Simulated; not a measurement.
# TmTi, revPBE with spin-orbit coupling: a self-consistent calculation at fixed positions

Program: an electronic-structure code (development build), plane waves with its own PAW datasets. The cell is a known structure type with other elements put in, at an estimated volume. It was generated, and needn't be a real material.

## Input

Lengths are in Å, energies in eV and positions fractional. Keys for the starting density, mixing and convergence are left out.

```yaml
crystal:
  lattice:
    - [3.72284378, 0.0, 0.0]
    - [0.0, 3.72284378, 0.0]
    - [0.0, 0.0, 3.72284378]
  atoms:
    - { symbol: Tm, position: [0.5, 0.5, 0.5], spin: 2, spin_axis: [0.0, 0.0, 1.0] }
    - { symbol: Ti, position: [0.0, 0.0, 0.0], spin: -1, spin_axis: [0.0, 0.0, 1.0] }
kpoints:
  mp_grid: { grid: [5, 5, 5], shift: [0.5, 0.5, 0.5] }
magnetization:
  noncollinear: true
  spin_orbit: true
scf:
  occupations: { method: gaussian, width: 0.1445 }
hamiltonian:
  pseudopotentials: { kind: paw_fr }
  xc: revpbe
basis:
  ecutwfc: 420
```

## Result

- Free energy: -15437.3129 eV per cell, -7718.6564 eV per atom (its zero depends on the PAW datasets)
- Energy extrapolated to zero smearing: -15437.2712 eV per cell
- Valence electrons: 35
- k-points at the start of the run: 18
- Spin: spinor wavefunctions
- Total spin moment of the cell: about (0.0, 0.0, -1.0) μB

Electrons near each atom are the smooth valence density's integral over a sphere (radii in Å: Tm 1.40, Ti 1.40). The spheres may overlap, only waves up to 11 Å⁻¹ are summed, and the values aren't ionic charges. The spin moments are the program's own, under a smooth weight round each atom that overlaps its neighbours', so an atom can show some of a neighbour's spin and they needn't add up to the total.

| Atom | Electrons | Spin moment (x, y, z), μB |
|---|---|---|
| Tm 1 | 20.87 | 0.00, 0.00, 0.89 |
| Ti 2 | 10.64 | 0.00, 0.00, -1.05 |

Long-wave Fourier components of the smooth valence density, as its integral over the cell times exp(-iG·r), in electrons:

| h k l | d, Å | Re | Im |
|---|---|---|---|
| 0 0 1 | 3.723 | -9.09 | 0.00 |
| 0 1 0 | 3.723 | -9.09 | 0.00 |
| 1 0 0 | 3.723 | -9.09 | 0.00 |
| 0 1 1 | 2.632 | 20.9 | 0.00 |
| 0 1 -1 | 2.632 | 20.9 | 0.00 |
| 1 0 1 | 2.632 | 20.9 | 0.00 |
| 1 0 -1 | 2.632 | 20.9 | 0.00 |
| 1 1 0 | 2.632 | 20.9 | 0.00 |
| 1 -1 0 | 2.632 | 20.9 | 0.00 |
| 1 1 1 | 2.149 | -7.15 | 0.00 |
| 1 1 -1 | 2.149 | -7.15 | 0.00 |
| 1 -1 1 | 2.149 | -7.15 | 0.00 |
| 1 -1 -1 | 2.149 | -7.15 | 0.00 |
| 0 0 2 | 1.861 | 15.3 | 0.00 |

A later search on this cell and these settings reached a state 2.8 meV per atom lower, so the state above isn't the ground state. An open f shell has many self-consistent states, and a run often ends in a higher one.
